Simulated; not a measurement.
# SnGa, r2SCAN with spin-orbit coupling: a self-consistent calculation at fixed positions

Program: an electronic-structure code (development build), plane waves with its own PAW datasets. The cell is a known structure type with other elements put in, at an estimated volume. It was generated, and needn't be a real material.

## Input

Lengths are in Å, energies in eV and positions fractional. Keys for the starting density, mixing and convergence are left out.

```yaml
crystal:
  lattice:
    - [0.0, 2.797333, 2.797333]
    - [2.797333, 0.0, 2.797333]
    - [2.797333, 2.797333, 0.0]
  atoms:
    - { symbol: Sn, position: [0.0, 0.0, 0.0] }
    - { symbol: Ga, position: [0.5, 0.5, 0.5] }
kpoints:
  mp_grid: { grid: [6, 6, 6], shift: [0.0, 0.0, 0.0] }
magnetization:
  noncollinear: true
  spin_orbit: true
scf:
  occupations: { method: gaussian, width: 0.0871 }
hamiltonian:
  pseudopotentials: { kind: paw_fr }
  xc: r2scan
basis:
  ecutwfc: 500
```

## Result

- Free energy: -9815.8909 eV per cell, -4907.9455 eV per atom (its zero depends on the PAW datasets)
- Energy extrapolated to zero smearing: -9815.8895 eV per cell
- Valence electrons: 27
- k-points at the start of the run: 16
- Spin: spinor wavefunctions, with every site's spin moment under 0.01 μB

Electrons near each atom are the smooth valence density's integral over a sphere (radii in Å: Sn 1.40, Ga 1.40). The spheres may overlap, only waves up to 11 Å⁻¹ are summed, and the values aren't ionic charges.

| Atom | Electrons |
|---|---|
| Sn 1 | 12.26 |
| Ga 2 | 11.99 |

Long-wave Fourier components of the smooth valence density, as its integral over the cell times exp(-iG·r), in electrons:

| h k l | d, Å | Re | Im |
|---|---|---|---|
| 0 0 1 | 3.230 | -0.79 | 0.00 |
| 0 1 0 | 3.230 | -0.79 | 0.00 |
| 1 0 0 | 3.230 | -0.79 | 0.00 |
| 1 1 1 | 3.230 | -0.79 | 0.00 |
| 0 1 1 | 2.797 | 16.3 | 0.00 |
| 1 0 1 | 2.797 | 16.3 | 0.00 |
| 1 1 0 | 2.797 | 16.3 | 0.00 |
| 0 1 -1 | 1.978 | 12.0 | 0.00 |
| 1 0 -1 | 1.978 | 12.0 | 0.00 |
| 1 1 2 | 1.978 | 12.0 | 0.00 |
| 1 2 1 | 1.978 | 12.0 | 0.00 |
| 1 -1 0 | 1.978 | 12.0 | 0.00 |
| 2 1 1 | 1.978 | 12.0 | 0.00 |
| 1 1 -1 | 1.687 | -1.96 | 0.00 |

This state isn't known to be the ground state.
